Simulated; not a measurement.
# Se2CrAg, a composed functional: a self-consistent calculation at fixed positions

Program: an electronic-structure code (development build), plane waves with its own PAW datasets. The cell is strained, with displaced atoms. It was generated, and needn't be a real material.

## Input

Lengths are in Å, energies in eV and positions fractional. Keys for the starting density, mixing and convergence are left out.

```yaml
crystal:
  lattice:
    - [3.639316, 0.016386, 0.004008]
    - [-1.805467, 3.157998, -0.011446]
    - [-1.807247, 1.026311, 6.98107]
  atoms:
    - { symbol: Se, position: [0.212216, 0.938919, 0.418132], spin: 0.0 }
    - { symbol: Cr, position: [0.754877, 0.225724, 0.209803], spin: 3.0 }
    - { symbol: Ag, position: [0.278476, 0.687309, 0.81063], spin: 0.0 }
    - { symbol: Se, position: [0.97107, 0.991134, 0.003682], spin: 0.0 }
kpoints:
  mp_grid: { grid: [6, 6, 3], shift: [0, 0, 0] }
magnetization:
  spin_polarized: true
scf:
  occupations: { method: gaussian, width: 0.1066 }
hamiltonian:
  pseudopotentials: { kind: paw }
  xc: { exchange: pbe, correlation: pbe, exx: { coeff: 0.399 } }
basis:
  ecutwfc: 420
```

## Result

- Free energy: -21914.9077 eV per cell, -5478.7269 eV per atom (its zero depends on the PAW datasets)
- Energy extrapolated to zero smearing: -21914.9074 eV per cell
- Valence electrons: 65
- k-points at the start of the run: 56
- Spin: collinear
- Total spin moment of the cell: about 3.0 μB

Electrons near each atom are the smooth valence density's integral over a sphere (radii in Å: Se 1.40, Cr 1.40, Ag 1.40). The spheres may overlap, only waves up to 11 Å⁻¹ are summed, and the values aren't ionic charges. The spin moments are the program's own, from other spheres that don't overlap.

| Atom | Electrons | Spin moment, μB |
|---|---|---|
| Se 1 | 15.10 | -0.32 |
| Cr 2 | 13.32 | 3.19 |
| Ag 3 | 18.21 | -0.03 |
| Se 4 | 15.49 | -0.12 |

Long-wave Fourier components of the smooth valence density, as its integral over the cell times exp(-iG·r), in electrons:

| h k l | d, Å | Re | Im |
|---|---|---|---|
| 0 0 1 | 6.986 | 11.5 | -3.77 |
| 0 0 2 | 3.493 | -0.95 | 14.4 |
| 0 1 0 | 3.133 | 18.1 | 7.37 |
| 1 0 0 | 3.131 | 11.6 | -12.1 |
| 1 -1 -1 | 3.106 | 16.3 | 14.5 |
| 1 0 -1 | 3.033 | -7.80 | 12.8 |
| 0 1 1 | 3.026 | -17.2 | -12.1 |
| 1 -1 0 | 3.015 | -10.6 | -0.73 |
| 0 1 -1 | 2.717 | 17.2 | 9.54 |
| 1 0 1 | 2.709 | 21.6 | 4.65 |
| 1 -1 -2 | 2.689 | 18.8 | -5.48 |
| 1 0 -2 | 2.528 | -7.74 | -2.43 |
| 1 -1 1 | 2.521 | -3.43 | 11.8 |
| 0 1 2 | 2.519 | 2.07 | 5.85 |

This state isn't known to be the ground state.
